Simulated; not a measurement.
# O6Ir2CuV, r2SCANh: a self-consistent calculation at fixed positions

Program: an electronic-structure code (development build), plane waves with its own PAW datasets. The cell is a known structure type with other elements put in, at an estimated volume. It was generated, and needn't be a real material.

## Input

Lengths are in Å, energies in eV and positions fractional. Keys for the starting density, mixing and convergence are left out.

```yaml
crystal:
  lattice:
    - [0.0, 4.870175, 0.0]
    - [4.870175, 0.0, 0.0]
    - [2.435088, 2.435088, -3.775017]
  atoms:
    - { symbol: O, position: [0.2261, 0.2261, 0.5478] }
    - { symbol: O, position: [0.7739, 0.7739, 0.4522] }
    - { symbol: Ir, position: [0.75, 0.25, 0.5] }
    - { symbol: Ir, position: [0.25, 0.75, 0.5] }
    - { symbol: O, position: [0.2872, 0.207, 0.0] }
    - { symbol: O, position: [0.207, 0.7128, 0.0] }
    - { symbol: O, position: [0.7128, 0.793, 0.0] }
    - { symbol: O, position: [0.793, 0.2872, 0.0] }
    - { symbol: Cu, position: [0.5, 0.5, 0.0] }
    - { symbol: V, position: [0.0, 0.0, 0.0] }
kpoints:
  mp_grid: { grid: [3, 3, 3], shift: [0, 0, 0] }
magnetization:
  spin_polarized: false
scf:
  occupations: { method: fermi_dirac }
hamiltonian:
  pseudopotentials: { kind: paw }
  xc: r2scanh
basis:
  ecutwfc: 500
```

## Result

The hybrid ran on the mesh above. Its free energy and density were then corrected to a 5×5×5 mesh, by adding the change that an r2SCAN run showed between the two meshes.

- Free energy: -36833.4513 eV per cell, -3683.3451 eV per atom (its zero depends on the PAW datasets)
- Valence electrons: 102
- k-points at the start of the run: 6
- Spin: not polarised

Electrons near each atom are the smooth valence density's integral over a sphere (radii in Å: O 0.95, Ir 1.40, Cu 1.40, V 1.40). The spheres may overlap, only waves up to 11 Å⁻¹ are summed, and the values aren't ionic charges.

| Atom | Electrons |
|---|---|
| O 1 | 5.80 |
| O 2 | 5.80 |
| Ir 3 | 15.53 |
| Ir 4 | 15.53 |
| O 5 | 5.87 |
| O 6 | 5.87 |
| O 7 | 5.87 |
| O 8 | 5.87 |
| Cu 9 | 20.88 |
| V 10 | 16.53 |

Long-wave Fourier components of the smooth valence density, as its integral over the cell times exp(-iG·r), in electrons:

| h k l | d, Å | Re | Im |
|---|---|---|---|
| 0 1 0 | 4.093 | -4.40 | 0.00 |
| 0 1 1 | 4.093 | -4.40 | 0.00 |
| 1 0 0 | 4.093 | -4.40 | 0.00 |
| 1 0 1 | 4.093 | -4.40 | 0.00 |
| 0 0 1 | 3.775 | 11.8 | 0.00 |
| 1 1 1 | 3.444 | 10.3 | 0.00 |
| 1 -1 0 | 3.444 | 10.3 | 0.00 |
| 1 1 0 | 2.544 | 28.6 | 0.00 |
| 1 1 2 | 2.544 | 28.6 | 0.00 |
| 1 -1 1 | 2.544 | 28.6 | 0.00 |
| 1 -1 -1 | 2.544 | 28.6 | 0.00 |
| 0 2 1 | 2.435 | 29.8 | 0.00 |
| 2 0 1 | 2.435 | 29.8 | 0.00 |
| 0 1 -1 | 2.236 | -8.64 | 0.00 |

This state isn't known to be the ground state.
